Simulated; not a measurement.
# Y2P2O8, PBE: a self-consistent calculation at fixed positions

Program: an electronic-structure code (development build), plane waves with its own PAW datasets. The cell matches entry 1530427 of the Crystallography Open Database, at 0.985 times its volume per atom.

## Input

Lengths are in Å, energies in eV and positions fractional. Keys for the starting density, mixing and convergence are left out.

```yaml
crystal:
  lattice:
    - [-3.423457, 3.423457, 2.993641]
    - [3.423457, -3.423457, 2.993641]
    - [3.423457, 3.423457, -2.993641]
  atoms:
    - { symbol: "Y", position: [0.875, 0.125, 0.75] }
    - { symbol: "Y", position: [0.125, 0.875, 0.25] }
    - { symbol: P, position: [0.625, 0.375, 0.25] }
    - { symbol: P, position: [0.375, 0.625, 0.75] }
    - { symbol: O, position: [0.6398, 0.2147, 0.4251] }
    - { symbol: O, position: [0.2147, 0.2896, 0.5749] }
    - { symbol: O, position: [0.2896, 0.2147, 0.0749] }
    - { symbol: O, position: [0.2147, 0.6398, 0.9251] }
    - { symbol: O, position: [0.3602, 0.7853, 0.5749] }
    - { symbol: O, position: [0.7853, 0.3602, 0.0749] }
    - { symbol: O, position: [0.7104, 0.7853, 0.9251] }
    - { symbol: O, position: [0.7853, 0.7104, 0.4251] }
kpoints:
  mp_grid: { grid: [4, 4, 4], shift: [0.5, 0.5, 0.5] }
magnetization:
  spin_polarized: false
scf:
  occupations: { method: fermi_dirac }
  lower_state_search: "off"
hamiltonian:
  pseudopotentials: { kind: paw }
  xc: pbe
basis:
  ecutwfc: 420
```

## Result

- Free energy: -13764.4869 eV per cell, -1147.0406 eV per atom (its zero depends on the PAW datasets)
- Energy extrapolated to zero smearing: -13764.4869 eV per cell
- Valence electrons: 80
- k-points at the start of the run: 11
- Spin: not polarised

Electrons near each atom are the smooth valence density's integral over a sphere (radii in Å: Y 1.40, P 1.39, O 0.95). The spheres may overlap, only waves up to 11 Å⁻¹ are summed, and the values aren't ionic charges.

| Atom | Electrons |
|---|---|
| Y 1 | 8.98 |
| Y 2 | 8.98 |
| P 3 | 9.89 |
| P 4 | 9.89 |
| O 5 | 5.95 |
| O 6 | 5.95 |
| O 7 | 5.95 |
| O 8 | 5.95 |
| O 9 | 5.95 |
| O 10 | 5.95 |
| O 11 | 5.95 |
| O 12 | 5.95 |

Long-wave Fourier components of the smooth valence density, as its integral over the cell times exp(-iG·r), in electrons:

| h k l | d, Å | Re | Im |
|---|---|---|---|
| 0 1 0 | 4.507 | 1.70 | 0.00 |
| 0 1 -1 | 4.507 | -1.70 | 0.00 |
| 1 0 0 | 4.507 | 1.70 | 0.00 |
| 1 0 -1 | 4.507 | 1.70 | 0.00 |
| 1 -1 1 | 3.424 | -23.9 | 0.00 |
| 1 -1 -1 | 3.424 | 23.9 | 0.00 |
| 1 0 -2 | 2.726 | 4.72 | 0.00 |
| 1 -2 0 | 2.726 | 4.72 | 0.00 |
| 2 -1 -1 | 2.726 | -4.72 | 0.00 |
| 0 1 1 | 2.726 | -4.72 | 0.00 |
| 0 1 -2 | 2.726 | 4.72 | 0.00 |
| 1 0 1 | 2.726 | 4.72 | 0.00 |
| 1 -2 1 | 2.726 | 4.72 | 0.00 |
| 2 -1 0 | 2.726 | 4.72 | 0.00 |

This state isn't known to be the ground state.
